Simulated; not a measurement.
# AuSbYb, a composed functional: a self-consistent calculation at fixed positions

Program: an electronic-structure code (development build), plane waves with its own PAW datasets. The cell is a known structure type with other elements put in, at an estimated volume. It was generated, and needn't be a real material.

## Input

Lengths are in Å, energies in eV and positions fractional. Keys for the starting density, mixing and convergence are left out.

```yaml
crystal:
  lattice:
    - [0.0, 3.306797, 3.306797]
    - [3.306797, 0.0, 3.306797]
    - [3.306797, 3.306797, 0.0]
  atoms:
    - { symbol: Au, position: [0.0, 0.0, 0.0] }
    - { symbol: Sb, position: [0.5, 0.5, 0.5] }
    - { symbol: Yb, position: [0.25, 0.25, 0.25] }
kpoints:
  mp_grid: { grid: [3, 3, 3], shift: [0, 0, 0] }
magnetization:
  spin_polarized: false
scf:
  occupations: { method: fermi_dirac }
hamiltonian:
  pseudopotentials: { kind: paw }
  xc: { exchange: pbe, correlation: pbe, exx: { coeff: 0.335 } }
basis:
  ecutwfc: 420
```

## Result

The hybrid ran on the mesh above. Its free energy and density were then corrected to a 5×5×5 mesh, by adding the change that a PBE run showed between the two meshes.

- Free energy: -33429.1338 eV per cell, -11143.0446 eV per atom (its zero depends on the PAW datasets)
- Valence electrons: 58
- k-points at the start of the run: 4
- Spin: not polarised

Electrons near each atom are the smooth valence density's integral over a sphere (radii in Å: Au 1.40, Sb 1.40, Yb 1.40). The spheres may overlap, only waves up to 11 Å⁻¹ are summed, and the values aren't ionic charges.

| Atom | Electrons |
|---|---|
| Au 1 | 17.86 |
| Sb 2 | 13.22 |
| Yb 3 | 22.40 |

Long-wave Fourier components of the smooth valence density, as the integral over the cell of the density times exp(-iG·r), in electrons:

| h k l | d, Å | Re | Im |
|---|---|---|---|
| 0 1 0 | 3.818 | 3.40 | -18.6 |
| 1 0 0 | 3.818 | 3.40 | -18.6 |
| 1 1 1 | 3.818 | 3.40 | 18.6 |
| 0 0 1 | 3.818 | 3.40 | -18.6 |
| 0 1 1 | 3.307 | 4.82 | 0.00 |
| 1 0 1 | 3.307 | 4.82 | 0.00 |
| 1 1 0 | 3.307 | 4.82 | 0.00 |
| 0 1 -1 | 2.338 | 29.9 | 0.00 |
| 1 0 -1 | 2.338 | 29.9 | 0.00 |
| 1 1 2 | 2.338 | 29.9 | 0.00 |
| 1 2 1 | 2.338 | 29.9 | 0.00 |
| 1 -1 0 | 2.338 | 29.9 | 0.00 |
| 2 1 1 | 2.338 | 29.9 | 0.00 |
| 2 2 1 | 1.994 | 1.25 | -11.9 |

A later search on this cell and these settings reached a state 14 meV per atom lower, so the state above isn't the ground state.
